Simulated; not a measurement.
# Ru3TmB2GaRh, r2SCAN: a self-consistent calculation at fixed positions

Program: an electronic-structure code (development build), plane waves with its own PAW datasets. The cell is a stack of two films. It was generated, and needn't be a real material.

## Input

Lengths are in Å, energies in eV and positions fractional. Keys for the starting density, mixing and convergence are left out.

```yaml
crystal:
  lattice:
    - [5.024565, -0.011576, 0.02145]
    - [0.007173, -2.961803, -0.059267]
    - [0.035703, 0.159211, 8.154374]
  atoms:
    - { symbol: Ru, position: [0.425365, 0.82667, 0.217274] }
    - { symbol: Ru, position: [0.589677, 0.87017, 0.539387] }
    - { symbol: Ru, position: [0.882453, 0.797547, 0.193409] }
    - { symbol: Tm, position: [0.138402, 0.378382, 0.551818] }
    - { symbol: B, position: [0.166792, 0.359935, 0.112145] }
    - { symbol: B, position: [0.655849, 0.25006, 0.329981] }
    - { symbol: Ga, position: [0.919444, 0.630665, 0.876016] }
    - { symbol: Rh, position: [0.501652, 0.068727, 0.819687] }
kpoints:
  mp_grid: { grid: [4, 6, 3], shift: [0.0, 0.5, 0.0] }
magnetization:
  spin_polarized: false
scf:
  occupations: { method: fermi_dirac, width: 0.0102 }
  lower_state_search: standard
hamiltonian:
  pseudopotentials: { kind: paw }
  xc: r2scan
basis:
  ecutwfc: 500
```

## Result

- Free energy: -41110.4155 eV per cell, -5138.8019 eV per atom (its zero depends on the PAW datasets)
- Energy extrapolated to zero smearing: -41110.4121 eV per cell
- Valence electrons: 107
- k-points at the start of the run: 36
- Spin: not polarised

Electrons near each atom are the smooth valence density's integral over a sphere (radii in Å: Ru 1.40, Tm 1.40, B 1.15, Ga 1.40, Rh 1.40). The spheres may overlap, only waves up to 11 Å⁻¹ are summed, and the values aren't ionic charges.

| Atom | Electrons |
|---|---|
| Ru 1 | 15.75 |
| Ru 2 | 15.40 |
| Ru 3 | 15.72 |
| Tm 4 | 21.05 |
| B 5 | 2.98 |
| B 6 | 3.37 |
| Ga 7 | 12.01 |
| Rh 8 | 16.19 |

Long-wave Fourier components of the smooth valence density, as its integral over the cell times exp(-iG·r), in electrons:

| h k l | d, Å | Re | Im |
|---|---|---|---|
| 0 0 1 | 8.149 | -10.4 | 0.95 |
| 1 0 0 | 5.024 | -5.26 | 0.50 |
| 1 0 1 | 4.294 | 3.83 | 8.62 |
| 1 0 -1 | 4.260 | 0.12 | 12.2 |
| 0 0 2 | 4.075 | -4.06 | -9.17 |
| 1 0 2 | 3.179 | 1.93 | -12.4 |
| 1 0 -2 | 3.151 | 20.4 | -1.54 |
| 0 1 0 | 2.960 | 5.09 | 13.5 |
| 0 1 -1 | 2.818 | -10.2 | 14.9 |
| 0 1 1 | 2.748 | 20.1 | 6.86 |
| 0 0 3 | 2.716 | -42.4 | 32.3 |
| 1 1 0 | 2.556 | -41.9 | 6.02 |
| 1 -1 0 | 2.545 | -11.2 | 11.4 |
| 2 0 0 | 2.512 | 19.0 | -1.56 |

This state isn't known to be the ground state.
